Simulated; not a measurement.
# B2Se2Ge2, a composed functional: a self-consistent calculation at fixed positions

Program: an electronic-structure code (development build), plane waves with its own PAW datasets. The cell is a known structure type with other elements put in, at an estimated volume. It was generated, and needn't be a real material.

## Input

Lengths are in Å, energies in eV and positions fractional. Keys for the starting density, mixing and convergence are left out.

```yaml
crystal:
  lattice:
    - [4.065475, 0.0, 0.0]
    - [0.0, 4.065475, 0.0]
    - [0.0, 0.0, 6.162612]
  atoms:
    - { symbol: B, position: [0.0, 0.0, 0.0] }
    - { symbol: B, position: [0.5, 0.5, 0.0] }
    - { symbol: Se, position: [0.5, 0.0, 0.727] }
    - { symbol: Se, position: [0.0, 0.5, 0.273] }
    - { symbol: Ge, position: [0.5, 0.0, 0.28] }
    - { symbol: Ge, position: [0.0, 0.5, 0.72] }
kpoints:
  mp_grid: { grid: [5, 5, 3], shift: [0.5, 0.5, 0.0] }
magnetization:
  spin_polarized: false
scf:
  occupations: { method: cold, width: 0.0243 }
  lower_state_search: "off"
hamiltonian:
  pseudopotentials: { kind: paw }
  xc: { exchange: r2scan, correlation: pbesol }
basis:
  ecutwfc: 500
```

## Result

- Free energy: -19890.0606 eV per cell, -3315.0101 eV per atom (its zero depends on the PAW datasets)
- Energy extrapolated to zero smearing: -19890.0599 eV per cell
- Valence electrons: 66
- k-points at the start of the run: 12
- Spin: not polarised

Electrons near each atom are the smooth valence density's integral over a sphere (radii in Å: B 1.15, Se 1.40, Ge 1.40). The spheres may overlap, only waves up to 11 Å⁻¹ are summed, and the values aren't ionic charges.

| Atom | Electrons |
|---|---|
| B 1 | 2.18 |
| B 2 | 2.18 |
| Se 3 | 14.91 |
| Se 4 | 14.91 |
| Ge 5 | 12.59 |
| Ge 6 | 12.59 |

Long-wave Fourier components of the smooth valence density, as its integral over the cell times exp(-iG·r), in electrons:

| h k l | d, Å | Re | Im |
|---|---|---|---|
| 0 0 1 | 6.163 | -3.98 | 0.00 |
| 0 1 1 | 3.394 | 0.00 | 2.97 |
| 0 1 -1 | 3.394 | 0.00 | -2.97 |
| 1 0 1 | 3.394 | 0.00 | -2.97 |
| 1 0 -1 | 3.394 | 0.00 | 2.97 |
| 0 0 2 | 3.081 | -36.6 | 0.00 |
| 1 1 0 | 2.875 | -37.6 | 0.00 |
| 1 -1 0 | 2.875 | -37.6 | 0.00 |
| 1 1 1 | 2.605 | 7.99 | 0.00 |
| 1 1 -1 | 2.605 | 7.99 | 0.00 |
| 1 -1 1 | 2.605 | 7.99 | 0.00 |
| 1 -1 -1 | 2.605 | 7.99 | 0.00 |
| 0 1 2 | 2.456 | 0.00 | 0.87 |
| 0 1 -2 | 2.456 | 0.00 | -0.87 |

This state isn't known to be the ground state.
